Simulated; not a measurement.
# Rb2N2O6, a composed functional: a self-consistent calculation at fixed positions

Program: an electronic-structure code (development build), plane waves with its own PAW datasets. The cell is a known structure type with other elements put in, at an estimated volume. It was generated, and needn't be a real material.

## Input

Lengths are in Å, energies in eV and positions fractional. Keys for the starting density, mixing and convergence are left out.

```yaml
crystal:
  lattice:
    - [5.788506, 0.0, 0.0]
    - [0.0, 5.100272, 0.0]
    - [0.0, 0.0, 4.936643]
  atoms:
    - { symbol: Rb, position: [0.0, 0.5, 0.59] }
    - { symbol: Rb, position: [0.5, 0.0, 0.41] }
    - { symbol: "N", position: [0.0, 0.0, 0.0] }
    - { symbol: "N", position: [0.5, 0.5, 0.0] }
    - { symbol: O, position: [0.18, 0.0, 0.88] }
    - { symbol: O, position: [0.82, 0.0, 0.88] }
    - { symbol: O, position: [0.68, 0.5, 0.12] }
    - { symbol: O, position: [0.32, 0.5, 0.12] }
    - { symbol: O, position: [0.0, 0.0, 0.24] }
    - { symbol: O, position: [0.5, 0.5, 0.76] }
kpoints:
  mp_grid: { grid: [2, 2, 2], shift: [0, 0, 0] }
magnetization:
  spin_polarized: false
scf:
  occupations: { method: methfessel_paxton, width: 0.0118 }
hamiltonian:
  pseudopotentials: { kind: paw }
  xc: { exchange: pbesol, correlation: pbesol, exx: { coeff: 0.125 } }
basis:
  ecutwfc: 420
```

## Result

The hybrid ran on the mesh above. Its free energy and density were then corrected to a 3×4×4 mesh, by adding the change that a PBEsol run showed between the two meshes.

- Free energy: -10574.0364 eV per cell, -1057.4036 eV per atom (its zero depends on the PAW datasets)
- Valence electrons: 64
- k-points at the start of the run: 8
- Spin: not polarised

Electrons near each atom are the smooth valence density's integral over a sphere (radii in Å: Rb 1.40, N 1.02, O 0.95). The spheres may overlap, only waves up to 11 Å⁻¹ are summed, and the values aren't ionic charges.

| Atom | Electrons |
|---|---|
| Rb 1 | 7.45 |
| Rb 2 | 7.45 |
| N 3 | 7.46 |
| N 4 | 7.46 |
| O 5 | 6.14 |
| O 6 | 6.14 |
| O 7 | 6.14 |
| O 8 | 6.14 |
| O 9 | 6.17 |
| O 10 | 6.17 |

Long-wave Fourier components of the smooth valence density, as the integral over the cell of the density times exp(-iG·r), in electrons:

| h k l | d, Å | Re | Im |
|---|---|---|---|
| 0 0 1 | 4.937 | 13.4 | 0.00 |
| 1 1 0 | 3.827 | 14.8 | 0.00 |
| 1 -1 0 | 3.827 | 14.8 | 0.00 |
| 1 0 1 | 3.756 | 0.00 | 1.56 |
| 1 0 -1 | 3.756 | 0.00 | -1.56 |
| 0 1 1 | 3.547 | 0.00 | -1.80 |
| 0 1 -1 | 3.547 | 0.00 | 1.80 |
| 1 1 1 | 3.025 | 18.9 | 0.00 |
| 1 1 -1 | 3.025 | 18.9 | 0.00 |
| 1 -1 1 | 3.025 | 18.9 | 0.00 |
| 1 -1 -1 | 3.025 | 18.9 | 0.00 |
| 2 0 0 | 2.894 | 10.8 | 0.00 |
| 0 2 0 | 2.550 | 35.3 | 0.00 |
| 2 0 1 | 2.497 | -7.41 | 0.00 |

This state isn't known to be the ground state.
